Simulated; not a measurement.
# Au2Se6Cs, r2SCAN: a self-consistent calculation at fixed positions

Program: an electronic-structure code (development build), plane waves with its own PAW datasets. The cell is a crystal's, with a point defect. It was generated, and needn't be a real material.

## Input

Lengths are in Å, energies in eV and positions fractional. Keys for the starting density, mixing and convergence are left out.

```yaml
crystal:
  lattice:
    - [6.522657, 0.023631, -0.011063]
    - [3.236197, -6.862054, -0.013071]
    - [2.916902, 0.002775, -7.106468]
  atoms:
    - { symbol: Au, position: [0.588989, 0.84926, 0.72822] }
    - { symbol: Au, position: [0.39917, 0.140057, 0.245051] }
    - { symbol: Se, position: [0.180622, 0.641395, 0.741247] }
    - { symbol: Se, position: [0.78559, 0.402498, 0.268347] }
    - { symbol: Se, position: [0.778819, 0.826787, 0.924468] }
    - { symbol: Se, position: [0.41757, 0.799202, 0.539638] }
    - { symbol: Se, position: [0.202262, 0.161914, 0.056158] }
    - { symbol: Se, position: [0.63621, 0.169524, 0.443742] }
    - { symbol: Cs, position: [0.185073, 0.645196, 0.241019] }
kpoints:
  mp_grid: { grid: [3, 3, 3], shift: [0.0, 0.5, 0.0] }
magnetization:
  spin_polarized: false
scf:
  occupations: { method: fermi_dirac }
  lower_state_search: "off"
hamiltonian:
  pseudopotentials: { kind: paw }
  xc: r2scan
basis:
  ecutwfc: 500
```

## Result

- Free energy: -64882.7840 eV per cell, -7209.1982 eV per atom (its zero depends on the PAW datasets)
- Energy extrapolated to zero smearing: -64882.7094 eV per cell
- Valence electrons: 143
- k-points at the start of the run: 14
- Spin: not polarised

Electrons near each atom are the smooth valence density's integral over a sphere (radii in Å: Au 1.40, Se 1.40, Cs 1.40). The spheres may overlap, only waves up to 11 Å⁻¹ are summed, and the values aren't ionic charges.

| Atom | Electrons |
|---|---|
| Au 1 | 18.11 |
| Au 2 | 17.96 |
| Se 3 | 15.02 |
| Se 4 | 14.88 |
| Se 5 | 15.24 |
| Se 6 | 15.18 |
| Se 7 | 15.11 |
| Se 8 | 14.94 |
| Cs 9 | 6.68 |

Long-wave Fourier components of the smooth valence density, as its integral over the cell times exp(-iG·r), in electrons:

| h k l | d, Å | Re | Im |
|---|---|---|---|
| 0 0 1 | 7.101 | -5.08 | -6.96 |
| 0 1 0 | 6.874 | 21.6 | 10.7 |
| 1 0 0 | 5.537 | -30.1 | -1.68 |
| 1 1 0 | 5.507 | -28.9 | 0.40 |
| 1 0 1 | 5.370 | 24.2 | -6.37 |
| 1 1 1 | 5.349 | -34.5 | -3.29 |
| 0 1 1 | 4.944 | -52.5 | 1.10 |
| 0 1 -1 | 4.934 | 58.0 | -7.21 |
| 1 0 -1 | 3.774 | 25.3 | -5.47 |
| 1 1 -1 | 3.762 | -12.2 | 3.74 |
| 1 -1 0 | 3.662 | -23.6 | 2.08 |
| 1 2 0 | 3.635 | -33.6 | -0.10 |
| 1 0 2 | 3.618 | -27.2 | 7.04 |
| 1 1 2 | 3.614 | -14.6 | -2.76 |

This state isn't known to be the ground state.
